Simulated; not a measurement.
# Se8Cd2In4, PBE: a self-consistent calculation at fixed positions

Program: an electronic-structure code (development build), plane waves with its own PAW datasets. The cell is a crystal's, with a point defect. It was generated, and needn't be a real material.

## Input

Lengths are in Å, energies in eV and positions fractional. Keys for the starting density, mixing and convergence are left out.

```yaml
crystal:
  lattice:
    - [0.011101, 5.313983, 5.383457]
    - [5.535072, -0.074107, 5.468665]
    - [5.496183, 5.360301, -0.035218]
  atoms:
    - { symbol: Se, position: [0.016763, 0.011386, 0.983271] }
    - { symbol: Cd, position: [0.24014, 0.286926, 0.265491] }
    - { symbol: In, position: [0.642343, 0.619295, 0.643487] }
    - { symbol: In, position: [0.085763, 0.626181, 0.6658] }
    - { symbol: In, position: [0.627651, 0.613061, 0.118152] }
    - { symbol: In, position: [0.627511, 0.102208, 0.602033] }
    - { symbol: Se, position: [0.3642, 0.375273, 0.387269] }
    - { symbol: Se, position: [0.406654, 0.8422, 0.883859] }
    - { symbol: Se, position: [0.368286, 0.413049, 0.825862] }
    - { symbol: Se, position: [0.841224, 0.399444, 0.889632] }
    - { symbol: Se, position: [0.842966, 0.390471, 0.386063] }
    - { symbol: Se, position: [0.889921, 0.838754, 0.875495] }
    - { symbol: Se, position: [0.39416, 0.857629, 0.408083] }
    - { symbol: Cd, position: [0.869902, 0.881112, 0.391305] }
kpoints:
  mp_grid: { grid: [3, 3, 3], shift: [0.0, 0.5, 0.0] }
magnetization:
  spin_polarized: false
scf:
  occupations: { method: fermi_dirac, width: 0.047 }
  lower_state_search: "off"
hamiltonian:
  pseudopotentials: { kind: paw }
  xc: pbe
basis:
  ecutwfc: 420
```

## Result

- Free energy: -82649.7482 eV per cell, -5903.5534 eV per atom (its zero depends on the PAW datasets)
- Energy extrapolated to zero smearing: -82649.7336 eV per cell
- Valence electrons: 220
- k-points at the start of the run: 14
- Spin: not polarised

Electrons near each atom are the smooth valence density's integral over a sphere (radii in Å: Se 1.40, Cd 1.40, In 1.40). The spheres may overlap, only waves up to 11 Å⁻¹ are summed, and the values aren't ionic charges.

| Atom | Electrons |
|---|---|
| Se 1 | 15.05 |
| Cd 2 | 19.19 |
| In 3 | 11.78 |
| In 4 | 11.82 |
| In 5 | 11.69 |
| In 6 | 11.64 |
| Se 7 | 15.56 |
| Se 8 | 15.27 |
| Se 9 | 15.17 |
| Se 10 | 15.38 |
| Se 11 | 15.17 |
| Se 12 | 15.24 |
| Se 13 | 15.04 |
| Cd 14 | 19.04 |

Long-wave Fourier components of the smooth valence density, as its integral over the cell times exp(-iG·r), in electrons:

| h k l | d, Å | Re | Im |
|---|---|---|---|
| 0 1 0 | 6.360 | -13.0 | 10.1 |
| 0 0 1 | 6.301 | -10.0 | 4.92 |
| 1 1 1 | 6.244 | 7.45 | -9.14 |
| 1 0 0 | 6.228 | -1.04 | 7.56 |
| 0 1 1 | 5.510 | -18.6 | 2.47 |
| 1 1 0 | 5.442 | -5.24 | 3.29 |
| 1 0 1 | 5.373 | 1.58 | -1.83 |
| 1 2 1 | 3.890 | 30.2 | -13.3 |
| 0 1 -1 | 3.867 | 25.8 | 8.09 |
| 1 -1 0 | 3.856 | 31.9 | 2.22 |
| 1 0 -1 | 3.855 | 25.7 | -0.30 |
| 1 1 2 | 3.837 | 23.4 | -13.2 |
| 2 1 1 | 3.782 | 30.0 | -3.95 |
| 0 2 1 | 3.331 | 27.8 | 12.0 |

This state isn't known to be the ground state.
